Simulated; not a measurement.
# HoN, B3LYP5: a self-consistent calculation at fixed positions

Program: an electronic-structure code (development build), plane waves with its own PAW datasets. The cell is a known structure type with other elements put in, at an estimated volume. It was generated, and needn't be a real material.

## Input

Lengths are in Å, energies in eV and positions fractional. Keys for the starting density, mixing and convergence are left out.

```yaml
crystal:
  lattice:
    - [0.0, 2.362186, 2.362186]
    - [2.362186, 0.0, 2.362186]
    - [2.362186, 2.362186, 0.0]
  atoms:
    - { symbol: Ho, position: [0.0, 0.0, 0.0] }
    - { symbol: "N", position: [0.5, 0.5, 0.5] }
kpoints:
  mp_grid: { grid: [4, 4, 4], shift: [0, 0, 0] }
magnetization:
  spin_polarized: false
scf:
  occupations: { method: gaussian, width: 0.0559 }
hamiltonian:
  pseudopotentials: { kind: paw }
  xc: b3lyp5
basis:
  ecutwfc: 420
```

## Result

The hybrid ran on the mesh above. Its free energy and density were then corrected to a 7×7×7 mesh, by adding the change that a BLYP run showed between the two meshes.

- Free energy: -11708.0273 eV per cell, -5854.0136 eV per atom (its zero depends on the PAW datasets)
- Valence electrons: 26
- Spin: not polarised

Electrons near each atom are the smooth valence density's integral over a sphere (radii in Å: Ho 1.40, N 1.02). The spheres may overlap, only waves up to 11 Å⁻¹ are summed, and the values aren't ionic charges.

| Atom | Electrons |
|---|---|
| Ho 1 | 19.15 |
| N 2 | 5.00 |

Long-wave Fourier components of the smooth valence density, as its integral over the cell times exp(-iG·r), in electrons:

| h k l | d, Å | Re | Im |
|---|---|---|---|
| 0 0 1 | 2.728 | 9.31 | 0.00 |
| 0 1 0 | 2.728 | 9.31 | 0.00 |
| 1 0 0 | 2.728 | 9.31 | 0.00 |
| 1 1 1 | 2.728 | 9.31 | 0.00 |
| 0 1 1 | 2.362 | 13.9 | 0.00 |
| 1 0 1 | 2.362 | 13.9 | 0.00 |
| 1 1 0 | 2.362 | 13.9 | 0.00 |
| 0 1 -1 | 1.670 | 8.53 | 0.00 |
| 1 0 -1 | 1.670 | 8.58 | 0.00 |
| 1 1 2 | 1.670 | 8.53 | 0.00 |
| 1 2 1 | 1.670 | 8.58 | 0.00 |
| 1 -1 0 | 1.670 | 8.53 | 0.00 |
| 2 1 1 | 1.670 | 8.53 | 0.00 |
| 0 1 2 | 1.425 | 4.49 | 0.00 |

This state isn't known to be the ground state.
